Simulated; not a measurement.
# Sn2Rb4Au7, PBE: a self-consistent calculation at fixed positions

Program: an electronic-structure code (development build), plane waves with its own PAW datasets. The cell is strained, with displaced atoms. It was generated, and needn't be a real material.

## Input

Lengths are in Å, energies in eV and positions fractional. Keys for the starting density, mixing and convergence are left out.

```yaml
crystal:
  lattice:
    - [6.605857, -0.063547, -0.069642]
    - [-3.357961, 5.947421, 0.000324]
    - [-3.420566, 1.946862, 9.380738]
  atoms:
    - { symbol: Sn, position: [0.447948, 0.543414, 0.358661] }
    - { symbol: Sn, position: [0.530743, 0.443831, 0.641202] }
    - { symbol: Rb, position: [0.809518, 0.186744, 0.430193] }
    - { symbol: Rb, position: [0.174118, 0.802703, 0.566972] }
    - { symbol: Au, position: [0.984587, 0.988185, 0.997171] }
    - { symbol: Au, position: [0.794411, 0.221533, 0.771664] }
    - { symbol: Au, position: [0.769692, 0.799166, 0.775205] }
    - { symbol: Au, position: [0.197164, 0.220553, 0.770229] }
    - { symbol: Au, position: [0.227604, 0.791555, 0.236113] }
    - { symbol: Au, position: [0.793512, 0.767921, 0.238943] }
    - { symbol: Au, position: [0.203001, 0.192512, 0.229374] }
    - { symbol: Rb, position: [0.687433, 0.319285, 0.061747] }
    - { symbol: Rb, position: [0.308086, 0.686897, 0.936902] }
kpoints:
  mp_grid: { grid: [3, 3, 2], shift: [0.0, 0.5, 0.0] }
magnetization:
  spin_polarized: false
scf:
  occupations: { method: fermi_dirac }
  lower_state_search: "off"
hamiltonian:
  pseudopotentials: { kind: paw }
  xc: pbe
basis:
  ecutwfc: 420
```

## Result

- Free energy: -117166.6835 eV per cell, -9012.8218 eV per atom (its zero depends on the PAW datasets)
- Energy extrapolated to zero smearing: -117166.6248 eV per cell
- Valence electrons: 197
- k-points at the start of the run: 10
- Spin: not polarised

Electrons near each atom are the smooth valence density's integral over a sphere (radii in Å: Sn 1.40, Rb 1.40, Au 1.40). The spheres may overlap, only waves up to 11 Å⁻¹ are summed, and the values aren't ionic charges.

| Atom | Electrons |
|---|---|
| Sn 1 | 12.59 |
| Sn 2 | 12.53 |
| Rb 3 | 7.47 |
| Rb 4 | 7.47 |
| Au 5 | 17.99 |
| Au 6 | 17.95 |
| Au 7 | 17.92 |
| Au 8 | 17.97 |
| Au 9 | 17.92 |
| Au 10 | 17.93 |
| Au 11 | 17.90 |
| Rb 12 | 7.47 |
| Rb 13 | 7.47 |

Long-wave Fourier components of the smooth valence density, as its integral over the cell times exp(-iG·r), in electrons:

| h k l | d, Å | Re | Im |
|---|---|---|---|
| 0 0 1 | 9.355 | 14.5 | -0.02 |
| 0 1 0 | 5.802 | 16.3 | 0.78 |
| 1 -1 -1 | 5.707 | 20.9 | 0.17 |
| 1 0 0 | 5.578 | 17.6 | 0.70 |
| 0 1 1 | 5.427 | 52.2 | -0.21 |
| 1 -1 0 | 5.347 | 51.4 | 2.92 |
| 1 0 -1 | 5.342 | 49.9 | 2.06 |
| 0 0 2 | 4.678 | -62.1 | 4.84 |
| 0 1 -1 | 4.550 | -4.96 | 0.98 |
| 1 -1 -2 | 4.505 | -2.63 | -3.29 |
| 1 0 1 | 4.381 | -3.37 | 2.97 |
| 1 0 -2 | 4.056 | 2.65 | 0.18 |
| 0 1 2 | 4.047 | -3.12 | 2.15 |
| 1 -1 1 | 4.013 | -3.51 | 1.26 |

This state isn't known to be the ground state.
